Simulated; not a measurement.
# NTb, PBE: a self-consistent calculation at fixed positions

Program: an electronic-structure code (development build), plane waves with its own PAW datasets. The cell is a known structure type with other elements put in, then strained and with its atoms displaced. It was generated, and needn't be a real material.

## Input

Lengths are in Å, energies in eV and positions fractional. Keys for the starting density, mixing and convergence are left out.

```yaml
crystal:
  lattice:
    - [0.09573, 2.501454, 2.39609]
    - [2.4726, 0.079596, 2.412224]
    - [2.520555, 2.565543, 0.031642]
  atoms:
    - { symbol: "N", position: [0.004159, 0.031148, 0.956482] }
    - { symbol: Tb, position: [0.445979, 0.461293, 0.575346] }
kpoints:
  mp_grid: { grid: [6, 6, 6], shift: [0.5, 0.5, 0.5] }
magnetization:
  spin_polarized: false
scf:
  occupations: { method: cold, width: 0.1376 }
  lower_state_search: "off"
hamiltonian:
  pseudopotentials: { kind: paw }
  xc: pbe
basis:
  ecutwfc: 420
```

## Result

- Free energy: -10324.7777 eV per cell, -5162.3888 eV per atom (its zero depends on the PAW datasets)
- Energy extrapolated to zero smearing: -10324.7791 eV per cell
- Valence electrons: 24
- k-points at the start of the run: 108
- Spin: not polarised

Electrons near each atom are the smooth valence density's integral over a sphere (radii in Å: N 1.02, Tb 1.40). The spheres may overlap, only waves up to 11 Å⁻¹ are summed, and the values aren't ionic charges.

| Atom | Electrons |
|---|---|
| N 1 | 4.84 |
| Tb 2 | 17.16 |

Long-wave Fourier components of the smooth valence density, as its integral over the cell times exp(-iG·r), in electrons:

| h k l | d, Å | Re | Im |
|---|---|---|---|
| 1 1 1 | 2.898 | -7.86 | -1.06 |
| 0 0 1 | 2.848 | -6.73 | 6.01 |
| 0 1 0 | 2.779 | -7.43 | -3.28 |
| 1 0 0 | 2.753 | -7.02 | -3.71 |
| 1 0 1 | 2.490 | 12.6 | -0.59 |
| 0 1 1 | 2.445 | 12.3 | -1.97 |
| 1 1 0 | 2.388 | 10.6 | 4.54 |
| 1 1 2 | 1.798 | 7.62 | -1.79 |
| 2 1 1 | 1.728 | 6.95 | 2.65 |
| 1 2 1 | 1.725 | 7.13 | 1.86 |
| 0 1 -1 | 1.719 | 5.85 | 3.26 |
| 1 -1 0 | 1.696 | 7.25 | 0.80 |
| 1 0 -1 | 1.692 | 5.37 | 3.80 |
| 2 1 2 | 1.523 | -3.80 | 0.43 |

This state isn't known to be the ground state.
